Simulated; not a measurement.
# SnCoS4Cu2, LDA +U: a self-consistent calculation at fixed positions

Program: an electronic-structure code (development build), plane waves with its own PAW datasets. The cell is strained, with displaced atoms. It was generated, and needn't be a real material.

## Input

Lengths are in Å, energies in eV and positions fractional. Keys for the starting density, mixing and convergence are left out.

```yaml
crystal:
  lattice:
    - [-0.014021, 5.346349, 0.025538]
    - [5.222273, -0.014021, -0.123197]
    - [2.727298, 2.640631, -5.448336]
  atoms:
    - { symbol: Sn, position: [0.48129, 0.488309, 0.042748] }
    - { symbol: Co, position: [0.009968, 0.992346, 0.986] }
    - { symbol: S, position: [0.425397, 0.329178, 0.713089] }
    - { symbol: S, position: [0.628972, 0.161187, 0.214436] }
    - { symbol: S, position: [0.869725, 0.894597, 0.750869] }
    - { symbol: S, position: [0.11439, 0.603712, 0.299339] }
    - { symbol: Cu, position: [0.820909, 0.233982, 0.453378] }
    - { symbol: Cu, position: [0.229231, 0.714526, 0.476065] }
kpoints:
  mp_grid: { grid: [4, 4, 4], shift: [0.5, 0.5, 0.5] }
magnetization:
  spin_polarized: true
scf:
  occupations: { method: fermi_dirac }
hamiltonian:
  pseudopotentials: { kind: paw }
  xc: lda
  hubbard:
    projectors: all-electron-ortho-atomic
    sites:
      - { species: Co, l: d, u_eff: 2.05 }
      - { species: Cu, l: d, u_eff: 5.9 }
      - { species: S, l: p, u_eff: 0.0 }
    v: [{ species: [Co, S], l: [d, p], v: 0.94, r_cut: 2.645 }]
basis:
  ecutwfc: 420
```

## Result

- Free energy: -27527.9402 eV per cell, -3440.9925 eV per atom (its zero depends on the PAW datasets)
- Energy extrapolated to zero smearing: -27527.9344 eV per cell
- Valence electrons: 93
- k-points at the start of the run: 32
- Spin: collinear
- Total spin moment of the cell: about 3.0 μB

Electrons near each atom are the smooth valence density's integral over a sphere (radii in Å: Sn 1.40, Co 1.39, S 1.32, Cu 1.40). The spheres may overlap, only waves up to 11 Å⁻¹ are summed, and the values aren't ionic charges. The spin moments are the program's own, from other spheres that don't overlap.

| Atom | Electrons | Spin moment, μB |
|---|---|---|
| Sn 1 | 12.84 | 0.01 |
| Co 2 | 16.46 | 2.12 |
| S 3 | 5.27 | 0.13 |
| S 4 | 5.83 | 0.05 |
| S 5 | 5.54 | 0.07 |
| S 6 | 6.31 | 0.04 |
| Cu 7 | 19.18 | 0.04 |
| Cu 8 | 19.15 | 0.03 |

Long-wave Fourier components of the smooth valence density, as its integral over the cell times exp(-iG·r), in electrons:

| h k l | d, Å | Re | Im |
|---|---|---|---|
| 0 0 1 | 5.395 | -8.99 | -8.97 |
| 1 0 0 | 4.808 | 12.9 | -2.20 |
| 0 1 1 | 4.785 | 5.78 | 5.71 |
| 1 0 1 | 4.773 | -4.82 | 2.58 |
| 0 1 0 | 4.614 | 2.18 | -2.60 |
| 1 -1 0 | 3.744 | -6.90 | 6.65 |
| 1 1 1 | 3.725 | -6.52 | -7.44 |
| 1 -1 -1 | 3.135 | 43.9 | -25.0 |
| 1 1 2 | 3.104 | 46.8 | 1.24 |
| 1 1 0 | 3.028 | 48.5 | 12.0 |
| 0 1 2 | 3.028 | 3.46 | 7.72 |
| 1 -1 1 | 3.020 | 49.6 | 5.04 |
| 1 0 -1 | 2.997 | -4.52 | 0.67 |
| 1 0 2 | 2.971 | 10.7 | 7.79 |

This state isn't known to be the ground state.
